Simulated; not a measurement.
# Nb2Nd2O8, PBE: a self-consistent calculation at fixed positions

Program: an electronic-structure code (development build), plane waves with its own PAW datasets. The cell is strained, with displaced atoms. It was generated, and needn't be a real material.

## Input

Lengths are in Å, energies in eV and positions fractional. Keys for the starting density, mixing and convergence are left out.

```yaml
crystal:
  lattice:
    - [0.10391, 5.38051, -0.138929]
    - [5.611649, 0.10391, 0.090765]
    - [2.760241, 2.891505, -5.838133]
  atoms:
    - { symbol: Nb, position: [0.375045, 0.130648, 0.745465] }
    - { symbol: Nb, position: [0.61474, 0.872422, 0.25451] }
    - { symbol: Nd, position: [0.885592, 0.621914, 0.753196] }
    - { symbol: Nd, position: [0.12428, 0.383266, 0.249054] }
    - { symbol: O, position: [0.196719, 0.376263, 0.579581] }
    - { symbol: O, position: [0.870927, 0.217839, 0.07182] }
    - { symbol: O, position: [0.717027, 0.04782, 0.570087] }
    - { symbol: O, position: [0.549265, 0.723925, 0.070887] }
    - { symbol: O, position: [0.792539, 0.616008, 0.431376] }
    - { symbol: O, position: [0.129846, 0.789053, 0.930874] }
    - { symbol: O, position: [0.285502, 0.95951, 0.427575] }
    - { symbol: O, position: [0.444989, 0.275361, 0.932452] }
kpoints:
  mp_grid: { grid: [4, 4, 3], shift: [0.5, 0.5, 0.0] }
magnetization:
  spin_polarized: false
scf:
  occupations: { method: fermi_dirac }
  lower_state_search: "off"
hamiltonian:
  pseudopotentials: { kind: paw }
  xc: pbe
basis:
  ecutwfc: 420
```

## Result

- Free energy: -28318.7181 eV per cell, -2359.8932 eV per atom (its zero depends on the PAW datasets)
- Energy extrapolated to zero smearing: -28318.0675 eV per cell
- Valence electrons: 102
- k-points at the start of the run: 24
- Spin: not polarised

Electrons near each atom are the smooth valence density's integral over a sphere (radii in Å: Nb 1.40, Nd 1.40, O 0.95). The spheres may overlap, only waves up to 11 Å⁻¹ are summed, and the values aren't ionic charges.

| Atom | Electrons |
|---|---|
| Nb 1 | 11.82 |
| Nb 2 | 11.80 |
| Nd 3 | 11.41 |
| Nd 4 | 11.41 |
| O 5 | 5.69 |
| O 6 | 5.63 |
| O 7 | 5.71 |
| O 8 | 5.68 |
| O 9 | 5.65 |
| O 10 | 5.66 |
| O 11 | 5.74 |
| O 12 | 5.66 |

Long-wave Fourier components of the smooth valence density, as its integral over the cell times exp(-iG·r), in electrons:

| h k l | d, Å | Re | Im |
|---|---|---|---|
| 0 0 1 | 5.806 | -0.07 | 0.08 |
| 0 1 0 | 5.118 | 1.74 | -0.40 |
| 0 1 1 | 4.982 | 2.66 | 0.26 |
| 1 0 1 | 4.976 | 1.64 | 0.74 |
| 1 0 0 | 4.781 | -1.30 | -0.93 |
| 1 1 1 | 3.957 | -0.06 | 0.00 |
| 1 -1 0 | 3.805 | -2.56 | -0.05 |
| 1 1 2 | 3.292 | 28.8 | -0.73 |
| 1 -1 1 | 3.275 | 27.9 | 0.50 |
| 1 1 0 | 3.248 | -29.6 | -0.36 |
| 0 1 -1 | 3.238 | -6.56 | 0.33 |
| 1 0 2 | 3.221 | 5.52 | 0.87 |
| 0 1 2 | 3.135 | -5.48 | 0.28 |
| 1 -1 -1 | 3.098 | -27.0 | -0.61 |

This state isn't known to be the ground state.
